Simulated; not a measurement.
# Tb2Hg2, PBE +U with spin-orbit coupling: a self-consistent calculation at fixed positions

Program: an electronic-structure code (development build), plane waves with its own PAW datasets. The cell is strained, with displaced atoms. It was generated, and needn't be a real material.

## Input

Lengths are in Å, energies in eV and positions fractional. Keys for the starting density, mixing and convergence are left out.

```yaml
crystal:
  lattice:
    - [7.298128, 0.133957, 0.074428]
    - [0.066978, 3.632209, -0.071527]
    - [0.037214, -0.071527, 3.549171]
  atoms:
    - { symbol: Tb, position: [0.284589, 0.49436, 0.452279] }
    - { symbol: Tb, position: [0.704896, 0.557597, 0.391187] }
    - { symbol: Hg, position: [0.030156, 0.949463, 0.992665] }
    - { symbol: Hg, position: [0.504063, 0.978147, 0.957404] }
kpoints:
  mp_grid: { grid: [3, 5, 5], shift: [0.5, 0.5, 0.5] }
magnetization:
  noncollinear: true
  spin_orbit: true
scf:
  occupations: { method: gaussian, width: 0.0119 }
hamiltonian:
  pseudopotentials: { kind: paw_fr }
  xc: pbe
  hubbard:
    projectors: all-electron-ortho-atomic
    sites: [{ species: Hg, l: d, u_eff: 4.63 }]
basis:
  ecutwfc: 420
```

## Result

- Free energy: -47609.5179 eV per cell, -11902.3795 eV per atom (its zero depends on the PAW datasets)
- Energy extrapolated to zero smearing: -47609.5146 eV per cell
- Valence electrons: 78
- k-points at the start of the run: 38
- Spin: spinor wavefunctions, with every site's spin moment under 0.01 μB

Electrons near each atom are the smooth valence density's integral over a sphere (radii in Å: Tb 1.40, Hg 1.40). The spheres may overlap, only waves up to 11 Å⁻¹ are summed, and the values aren't ionic charges.

| Atom | Electrons |
|---|---|
| Tb 1 | 16.98 |
| Tb 2 | 17.01 |
| Hg 3 | 18.69 |
| Hg 4 | 19.01 |

Eigenvalues of the Hubbard occupation matrices (spin and orbital together):

- Hg 3 5d: 0.98 0.98 0.99 0.99 0.99 0.99 0.99 0.99 0.99 0.99
- Hg 4 5d: 0.97 0.97 0.98 0.98 0.98 0.98 0.99 0.99 0.99 0.99

Long-wave Fourier components of the smooth valence density, as its integral over the cell times exp(-iG·r), in electrons:

| h k l | d, Å | Re | Im |
|---|---|---|---|
| 1 0 0 | 7.293 | -8.83 | -3.27 |
| 2 0 0 | 3.647 | 4.65 | -7.64 |
| 0 1 0 | 3.628 | 2.32 | 10.7 |
| 0 0 1 | 3.546 | 5.27 | -7.71 |
| 1 1 0 | 3.298 | 1.30 | 0.06 |
| 1 0 1 | 3.217 | 9.34 | 0.23 |
| 1 -1 0 | 3.201 | 8.94 | -2.16 |
| 1 0 -1 | 3.162 | 1.51 | 0.09 |
| 2 1 0 | 2.622 | 41.6 | -1.66 |
| 0 1 -1 | 2.589 | 36.2 | -10.1 |
| 2 0 1 | 2.571 | 34.0 | 7.08 |
| 2 -1 0 | 2.525 | 33.3 | -5.27 |
| 2 0 -1 | 2.515 | 36.9 | -15.5 |
| 0 1 1 | 2.486 | 38.0 | 14.2 |

A later search on this cell and these settings reached a state 2027 meV per atom lower, so the state above isn't the ground state. An open f shell has many self-consistent states, and a run often ends in a higher one.
